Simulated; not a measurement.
# C2H4Cl2F2Pb, r2SCAN: a self-consistent calculation at fixed positions

Program: an electronic-structure code (development build), plane waves with its own PAW datasets. The cell is a crystal's, with a point defect. It was generated, and needn't be a real material.

## Input

Lengths are in Å, energies in eV and positions fractional. Keys for the starting density, mixing and convergence are left out.

```yaml
crystal:
  lattice:
    - [7.39901, -0.01781, 0.019537]
    - [-0.010915, 4.548882, -0.025422]
    - [-1.701093, -0.025104, 5.219581]
  atoms:
    - { symbol: C, position: [0.203429, 0.839781, 0.356518] }
    - { symbol: C, position: [0.799342, 0.357889, 0.627796] }
    - { symbol: H, position: [0.133045, 0.603624, 0.282488] }
    - { symbol: H, position: [0.84214, 0.100938, 0.715855] }
    - { symbol: H, position: [0.253143, 0.881154, 0.555852] }
    - { symbol: H, position: [0.750255, 0.391578, 0.443634] }
    - { symbol: Cl, position: [0.366482, 0.000792, 0.178767] }
    - { symbol: Cl, position: [0.632629, 0.489409, 0.83909] }
    - { symbol: F, position: [0.018068, 0.049368, 0.261354] }
    - { symbol: F, position: [0.986582, 0.565089, 0.741745] }
    - { symbol: Pb, position: [0.199772, 0.278135, 0.596352] }
kpoints:
  mp_grid: { grid: [3, 4, 4], shift: [0.5, 0.0, 0.5] }
magnetization:
  spin_polarized: false
scf:
  occupations: { method: fermi_dirac }
  lower_state_search: "off"
hamiltonian:
  pseudopotentials: { kind: paw }
  xc: r2scan
total_charge: -1
basis:
  ecutwfc: 500
```

## Result

- Free energy: -16262.6625 eV per cell, -1478.4239 eV per atom (its zero depends on the PAW datasets)
- Energy extrapolated to zero smearing: -16262.5974 eV per cell
- Valence electrons: 55
- k-points at the start of the run: 24
- Spin: not polarised

Electrons near each atom are the smooth valence density's integral over a sphere (radii in Å: C 1.06, H 0.66, Cl 1.28, F 0.96, Pb 1.40). The spheres may overlap, only waves up to 11 Å⁻¹ are summed, and the values aren't ionic charges.

| Atom | Electrons |
|---|---|
| C 1 | 4.16 |
| C 2 | 4.03 |
| H 3 | 0.76 |
| H 4 | 0.68 |
| H 5 | 0.98 |
| H 6 | 1.03 |
| Cl 7 | 6.29 |
| Cl 8 | 6.24 |
| F 9 | 6.76 |
| F 10 | 6.71 |
| Pb 11 | 12.19 |

Long-wave Fourier components of the smooth valence density, as its integral over the cell times exp(-iG·r), in electrons:

| h k l | d, Å | Re | Im |
|---|---|---|---|
| 1 0 0 | 7.041 | 12.0 | -11.7 |
| 0 0 1 | 5.224 | -10.6 | 5.80 |
| 1 0 -1 | 4.994 | -0.77 | 6.72 |
| 0 1 0 | 4.549 | -1.87 | -9.63 |
| 1 -1 0 | 3.835 | 2.49 | -7.56 |
| 1 1 0 | 3.807 | -3.19 | -11.4 |
| 1 0 1 | 3.688 | -13.5 | 8.82 |
| 2 0 0 | 3.520 | -2.47 | -5.39 |
| 2 0 -1 | 3.452 | 4.18 | 7.36 |
| 0 1 -1 | 3.450 | -3.54 | 26.3 |
| 0 1 1 | 3.412 | 5.55 | -12.8 |
| 1 1 -1 | 3.371 | 5.93 | 11.3 |
| 1 -1 -1 | 3.354 | -2.60 | -2.09 |
| 1 -1 1 | 2.882 | -1.54 | -5.25 |

This state isn't known to be the ground state.
